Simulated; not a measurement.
# F5CaPb, a composed functional: a self-consistent calculation at fixed positions

Program: an electronic-structure code (development build), plane waves with its own PAW datasets. The cell is a crystal's, with a point defect. It was generated, and needn't be a real material.

## Input

Lengths are in Å, energies in eV and positions fractional. Keys for the starting density, mixing and convergence are left out.

```yaml
crystal:
  lattice:
    - [0.000821, 4.087188, 4.083649]
    - [4.083397, 0.000673, 4.083797]
    - [4.083327, 4.087267, 0.000742]
  atoms:
    - { symbol: F, position: [0.753012, 0.258021, 0.23602] }
    - { symbol: F, position: [0.254401, 0.755166, 0.232736] }
    - { symbol: F, position: [0.753827, 0.240885, 0.752641] }
    - { symbol: F, position: [0.249995, 0.252072, 0.745209] }
    - { symbol: F, position: [0.754711, 0.750417, 0.25346] }
    - { symbol: Ca, position: [0.512891, 0.502019, 0.502504] }
    - { symbol: Pb, position: [0.00955, 0.994646, 0.002264] }
kpoints:
  mp_grid: { grid: [4, 4, 4], shift: [0.0, 0.0, 0.0] }
magnetization:
  spin_polarized: false
scf:
  occupations: { method: fermi_dirac }
  lower_state_search: "off"
hamiltonian:
  pseudopotentials: { kind: paw }
  xc: { exchange: r2scan, correlation: pbe }
basis:
  ecutwfc: 500
```

## Result

- Free energy: -17793.5985 eV per cell, -2541.9426 eV per atom (its zero depends on the PAW datasets)
- Energy extrapolated to zero smearing: -17793.5420 eV per cell
- Valence electrons: 59
- k-points at the start of the run: 36
- Spin: not polarised

Electrons near each atom are the smooth valence density's integral over a sphere (radii in Å: F 0.96, Ca 1.40, Pb 1.40). The spheres may overlap, only waves up to 11 Å⁻¹ are summed, and the values aren't ionic charges.

| Atom | Electrons |
|---|---|
| F 1 | 6.81 |
| F 2 | 6.83 |
| F 3 | 6.81 |
| F 4 | 6.80 |
| F 5 | 6.82 |
| Ca 6 | 9.02 |
| Pb 7 | 12.43 |

Long-wave Fourier components of the smooth valence density, as its integral over the cell times exp(-iG·r), in electrons:

| h k l | d, Å | Re | Im |
|---|---|---|---|
| 1 1 1 | 4.717 | 3.63 | -6.08 |
| 0 1 0 | 4.716 | 2.98 | -6.07 |
| 0 0 1 | 4.716 | 3.85 | -6.43 |
| 1 0 0 | 4.716 | 3.09 | 6.49 |
| 1 0 1 | 4.087 | 22.5 | -1.30 |
| 1 1 0 | 4.083 | 22.5 | -1.21 |
| 0 1 1 | 4.083 | 35.2 | 0.61 |
| 2 1 1 | 2.889 | -3.75 | -1.47 |
| 1 1 2 | 2.889 | 7.26 | -2.55 |
| 0 1 -1 | 2.888 | -3.63 | 0.10 |
| 1 -1 0 | 2.888 | 7.20 | -0.99 |
| 1 2 1 | 2.888 | 7.17 | 0.34 |
| 1 0 -1 | 2.887 | 7.18 | -0.79 |
| 2 1 2 | 2.464 | 1.81 | -4.58 |

This state isn't known to be the ground state.
